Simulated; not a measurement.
# Ag6Se4Rb2, r2SCAN: a self-consistent calculation at fixed positions

Program: an electronic-structure code (development build), plane waves with its own PAW datasets. The cell is strained, with displaced atoms. It was generated, and needn't be a real material.

## Input

Lengths are in Å, energies in eV and positions fractional. Keys for the starting density, mixing and convergence are left out.

```yaml
crystal:
  lattice:
    - [-0.028035, 4.377927, -0.003993]
    - [8.193107, -2.241936, 0.035979]
    - [3.493153, -0.015505, -8.001108]
  atoms:
    - { symbol: Ag, position: [0.045682, 0.100138, 0.597309] }
    - { symbol: Ag, position: [0.948348, 0.893659, 0.389426] }
    - { symbol: Se, position: [0.513268, 0.052363, 0.758758] }
    - { symbol: Se, position: [0.478856, 0.966281, 0.211434] }
    - { symbol: Ag, position: [0.579782, 0.17844, 0.335905] }
    - { symbol: Ag, position: [0.407634, 0.824826, 0.630769] }
    - { symbol: Ag, position: [0.700894, 0.384824, 0.555357] }
    - { symbol: Ag, position: [0.283508, 0.628993, 0.437614] }
    - { symbol: Se, position: [0.234576, 0.409149, 0.311024] }
    - { symbol: Se, position: [0.800289, 0.600585, 0.690828] }
    - { symbol: Rb, position: [0.159808, 0.279116, 0.931249] }
    - { symbol: Rb, position: [0.861341, 0.713787, 0.05316] }
kpoints:
  mp_grid: { grid: [4, 3, 3], shift: [0.5, 0.0, 0.5] }
magnetization:
  spin_polarized: false
scf:
  occupations: { method: fermi_dirac }
  lower_state_search: "off"
hamiltonian:
  pseudopotentials: { kind: paw }
  xc: r2scan
basis:
  ecutwfc: 500
```

## Result

- Free energy: -74097.8553 eV per cell, -6174.8213 eV per atom (its zero depends on the PAW datasets)
- Energy extrapolated to zero smearing: -74097.8548 eV per cell
- Valence electrons: 196
- k-points at the start of the run: 18
- Spin: not polarised

Electrons near each atom are the smooth valence density's integral over a sphere (radii in Å: Ag 1.40, Se 1.40, Rb 1.40). The spheres may overlap, only waves up to 11 Å⁻¹ are summed, and the values aren't ionic charges.

| Atom | Electrons |
|---|---|
| Ag 1 | 18.16 |
| Ag 2 | 18.13 |
| Se 3 | 15.21 |
| Se 4 | 15.20 |
| Ag 5 | 18.12 |
| Ag 6 | 18.12 |
| Ag 7 | 18.15 |
| Ag 8 | 18.16 |
| Se 9 | 15.11 |
| Se 10 | 15.09 |
| Rb 11 | 7.46 |
| Rb 12 | 7.47 |

Long-wave Fourier components of the smooth valence density, as its integral over the cell times exp(-iG·r), in electrons:

| h k l | d, Å | Re | Im |
|---|---|---|---|
| 0 0 1 | 8.015 | -74.9 | -2.95 |
| 0 1 0 | 7.509 | 19.4 | 0.48 |
| 0 1 1 | 7.048 | -3.09 | -3.62 |
| 0 1 -1 | 4.639 | 8.09 | -1.70 |
| 0 1 2 | 4.317 | -9.73 | 0.11 |
| 1 -1 0 | 4.217 | -19.6 | -6.28 |
| 1 0 0 | 4.189 | -18.5 | -2.56 |
| 0 2 1 | 4.077 | 15.0 | -1.74 |
| 0 0 2 | 4.008 | -13.0 | -3.66 |
| 1 -1 -1 | 3.913 | -7.58 | 0.03 |
| 1 0 1 | 3.896 | -14.9 | 4.61 |
| 0 2 0 | 3.755 | 11.7 | -2.88 |
| 1 -1 1 | 3.574 | 17.8 | 0.13 |
| 1 0 -1 | 3.552 | 14.5 | -1.43 |

This state isn't known to be the ground state.
